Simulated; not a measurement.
# Y2F2O2, a composed functional: a self-consistent calculation at fixed positions

Program: an electronic-structure code (development build), plane waves with its own PAW datasets. The cell matches entry 2106385 of the Crystallography Open Database, at 1.023 times its volume per atom.

## Input

Lengths are in Å, energies in eV and positions fractional. Keys for the starting density, mixing and convergence are left out.

```yaml
crystal:
  lattice:
    - [3.825757, 0.0, 0.0]
    - [-1.912879, 3.313205, 0.0]
    - [-1.912879, 1.104402, 6.344359]
  atoms:
    - { symbol: "Y", position: [0.2412, 0.7588, 0.7236] }
    - { symbol: "Y", position: [0.7588, 0.2412, 0.2764] }
    - { symbol: F, position: [0.372, 0.628, 0.116] }
    - { symbol: F, position: [0.628, 0.372, 0.884] }
    - { symbol: O, position: [0.117, 0.883, 0.351] }
    - { symbol: O, position: [0.883, 0.117, 0.649] }
kpoints:
  mp_grid: { grid: [6, 6, 3], shift: [0.0, 0.0, 0.0] }
magnetization:
  spin_polarized: false
scf:
  occupations: { method: gaussian, width: 0.0518 }
  lower_state_search: "off"
hamiltonian:
  pseudopotentials: { kind: paw }
  xc: { exchange: { b88: 0.5, rpbe: 0.5 }, correlation: pbe }
basis:
  ecutwfc: 420
```

## Result

- Free energy: -10488.3765 eV per cell, -1748.0628 eV per atom (its zero depends on the PAW datasets)
- Energy extrapolated to zero smearing: -10488.3765 eV per cell
- Valence electrons: 48
- k-points at the start of the run: 34
- Spin: not polarised

Electrons near each atom are the smooth valence density's integral over a sphere (radii in Å: Y 1.40, F 0.96, O 0.95). The spheres may overlap, only waves up to 11 Å⁻¹ are summed, and the values aren't ionic charges.

| Atom | Electrons |
|---|---|
| Y 1 | 8.94 |
| Y 2 | 8.94 |
| F 3 | 6.75 |
| F 4 | 6.75 |
| O 5 | 5.75 |
| O 6 | 5.75 |

Long-wave Fourier components of the smooth valence density, as its integral over the cell times exp(-iG·r), in electrons:

| h k l | d, Å | Re | Im |
|---|---|---|---|
| 0 0 1 | 6.344 | 0.19 | 0.00 |
| 0 1 0 | 3.264 | -0.10 | 0.00 |
| 1 -1 -1 | 3.264 | -0.10 | 0.00 |
| 1 0 0 | 3.264 | -0.10 | 0.00 |
| 0 0 2 | 3.172 | -12.2 | 0.00 |
| 0 1 1 | 3.129 | -10.5 | 0.00 |
| 1 0 -1 | 3.129 | -10.5 | 0.00 |
| 1 -1 0 | 3.129 | -10.5 | 0.00 |
| 1 -1 -2 | 2.719 | -9.70 | 0.00 |
| 0 1 -1 | 2.719 | -9.70 | 0.00 |
| 1 0 1 | 2.719 | -9.70 | 0.00 |
| 0 1 2 | 2.499 | 1.76 | 0.00 |
| 1 0 -2 | 2.499 | 1.76 | 0.00 |
| 1 -1 1 | 2.499 | 1.76 | 0.00 |

This state isn't known to be the ground state.
